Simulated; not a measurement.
# Cl8Ag2Au2, r2SCAN: a self-consistent calculation at fixed positions

Program: an electronic-structure code (development build), plane waves with its own PAW datasets. The cell matches entry 7209314 of the Crystallography Open Database, at 0.984 times its volume per atom.

## Input

Lengths are in Å, energies in eV and positions fractional. Keys for the starting density, mixing and convergence are left out.

```yaml
crystal:
  lattice:
    - [0.0, 4.078817, 0.0]
    - [3.057353, -2.039409, 5.476247]
    - [10.094123, 2.039409, -5.476247]
  atoms:
    - { symbol: Cl, position: [0.3042, 0.1299, 0.1467] }
    - { symbol: Cl, position: [0.821, 0.3701, 0.3533] }
    - { symbol: Cl, position: [0.6958, 0.8701, 0.8533] }
    - { symbol: Cl, position: [0.179, 0.6299, 0.6467] }
    - { symbol: Cl, position: [0.2339, 0.3246, 0.9112] }
    - { symbol: Cl, position: [0.3205, 0.1754, 0.5888] }
    - { symbol: Cl, position: [0.7661, 0.6754, 0.0888] }
    - { symbol: Cl, position: [0.6795, 0.8246, 0.4112] }
    - { symbol: Ag, position: [0.7415, 0.25, 0.75] }
    - { symbol: Ag, position: [0.2585, 0.75, 0.25] }
    - { symbol: Au, position: [0.0, 0.0, 0.0] }
    - { symbol: Au, position: [0.5, 0.5, 0.5] }
kpoints:
  mp_grid: { grid: [5, 3, 2], shift: [0.5, 0.5, 0.5] }
magnetization:
  spin_polarized: false
scf:
  occupations: { method: fermi_dirac }
  lower_state_search: "off"
hamiltonian:
  pseudopotentials: { kind: paw }
  xc: r2scan
basis:
  ecutwfc: 500
```

## Result

- Free energy: -50209.3987 eV per cell, -4184.1166 eV per atom (its zero depends on the PAW datasets)
- Energy extrapolated to zero smearing: -50209.3973 eV per cell
- Valence electrons: 132
- k-points at the start of the run: 15
- Spin: not polarised

Electrons near each atom are the smooth valence density's integral over a sphere (radii in Å: Cl 1.28, Ag 1.40, Au 1.40). The spheres may overlap, only waves up to 11 Å⁻¹ are summed, and the values aren't ionic charges.

| Atom | Electrons |
|---|---|
| Cl 1 | 6.25 |
| Cl 2 | 6.25 |
| Cl 3 | 6.25 |
| Cl 4 | 6.25 |
| Cl 5 | 6.26 |
| Cl 6 | 6.26 |
| Cl 7 | 6.26 |
| Cl 8 | 6.26 |
| Ag 9 | 17.85 |
| Ag 10 | 17.85 |
| Au 11 | 18.09 |
| Au 12 | 18.09 |

Long-wave Fourier components of the smooth valence density, as its integral over the cell times exp(-iG·r), in electrons:

| h k l | d, Å | Re | Im |
|---|---|---|---|
| 0 0 2 | 5.742 | 3.07 | 0.00 |
| 0 1 1 | 5.532 | 63.6 | 0.00 |
| 0 1 -1 | 5.476 | 2.11 | 0.00 |
| 1 0 1 | 3.827 | 7.02 | 0.00 |
| 1 -1 0 | 3.827 | 7.02 | 0.00 |
| 1 -1 1 | 3.822 | 3.60 | 0.00 |
| 1 0 0 | 3.822 | -3.60 | 0.00 |
| 1 0 2 | 3.465 | -13.9 | 0.00 |
| 1 -1 -1 | 3.465 | 13.9 | 0.00 |
| 1 -1 2 | 3.455 | 45.3 | 0.00 |
| 1 0 -1 | 3.455 | 45.3 | 0.00 |
| 0 1 3 | 3.285 | -1.91 | 0.00 |
| 0 1 -3 | 3.250 | 32.7 | 0.00 |
| 0 2 0 | 3.136 | -11.7 | 0.00 |

This state isn't known to be the ground state.
